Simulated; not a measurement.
# EuAg4Sn7, r2SCAN: a self-consistent calculation at fixed positions

Program: an electronic-structure code (development build), plane waves with its own PAW datasets. The cell is a crystal's, with a point defect. It was generated, and needn't be a real material.

## Input

Lengths are in Å, energies in eV and positions fractional. Keys for the starting density, mixing and convergence are left out.

```yaml
crystal:
  lattice:
    - [-0.003153, -0.060386, 5.793428]
    - [5.093673, -5.085814, 2.945462]
    - [5.029418, 5.018405, -2.950833]
  atoms:
    - { symbol: Eu, position: [0.951225, 0.008343, 0.933865] }
    - { symbol: Ag, position: [0.445637, 0.012052, 0.476789] }
    - { symbol: Ag, position: [0.535633, 0.469396, 0.974409] }
    - { symbol: Ag, position: [0.02224, 0.92394, 0.458447] }
    - { symbol: Ag, position: [0.041541, 0.537882, 0.017865] }
    - { symbol: Sn, position: [0.02284, 0.337763, 0.354195] }
    - { symbol: Sn, position: [0.311393, 0.615719, 0.331526] }
    - { symbol: Sn, position: [0.016447, 0.685587, 0.659875] }
    - { symbol: Sn, position: [0.483389, 0.827414, 0.819549] }
    - { symbol: Sn, position: [0.301318, 0.223095, 0.788329] }
    - { symbol: Sn, position: [0.478151, 0.222196, 0.180751] }
    - { symbol: Sn, position: [0.649671, 0.808966, 0.229153] }
kpoints:
  mp_grid: { grid: [4, 3, 3], shift: [0.0, 0.5, 0.0] }
magnetization:
  spin_polarized: false
scf:
  occupations: { method: fermi_dirac }
  lower_state_search: standard
hamiltonian:
  pseudopotentials: { kind: paw }
  xc: r2scan
basis:
  ecutwfc: 500
```

## Result

- Free energy: -81456.1760 eV per cell, -6788.0147 eV per atom (its zero depends on the PAW datasets)
- Energy extrapolated to zero smearing: -81456.0365 eV per cell
- Valence electrons: 191
- k-points at the start of the run: 19
- Spin: not polarised

Electrons near each atom are the smooth valence density's integral over a sphere (radii in Å: Eu 1.40, Ag 1.40, Sn 1.40). The spheres may overlap, only waves up to 11 Å⁻¹ are summed, and the values aren't ionic charges.

| Atom | Electrons |
|---|---|
| Eu 1 | 14.73 |
| Ag 2 | 18.18 |
| Ag 3 | 18.11 |
| Ag 4 | 18.28 |
| Ag 5 | 18.23 |
| Sn 6 | 12.17 |
| Sn 7 | 12.33 |
| Sn 8 | 12.27 |
| Sn 9 | 12.33 |
| Sn 10 | 12.36 |
| Sn 11 | 12.32 |
| Sn 12 | 12.36 |

Long-wave Fourier components of the smooth valence density, as its integral over the cell times exp(-iG·r), in electrons:

| h k l | d, Å | Re | Im |
|---|---|---|---|
| 0 1 0 | 7.177 | 7.55 | 13.9 |
| 0 0 1 | 7.082 | 8.83 | -10.6 |
| 1 1 -1 | 5.063 | 4.87 | 5.38 |
| 0 1 1 | 5.061 | -39.8 | -3.40 |
| 1 0 -1 | 5.030 | -16.1 | 8.55 |
| 1 1 0 | 5.025 | -15.4 | 17.9 |
| 0 1 -1 | 5.021 | -30.3 | -18.5 |
| 1 0 0 | 4.973 | -1.15 | -21.6 |
| 1 2 -1 | 3.596 | 19.8 | -24.0 |
| 1 2 0 | 3.590 | -2.98 | 0.68 |
| 0 2 0 | 3.588 | 19.3 | 7.25 |
| 1 1 -2 | 3.574 | 4.42 | -13.9 |
| 1 0 -2 | 3.569 | 10.2 | 1.67 |
| 1 -1 -1 | 3.561 | 1.84 | -1.23 |

This state isn't known to be the ground state.
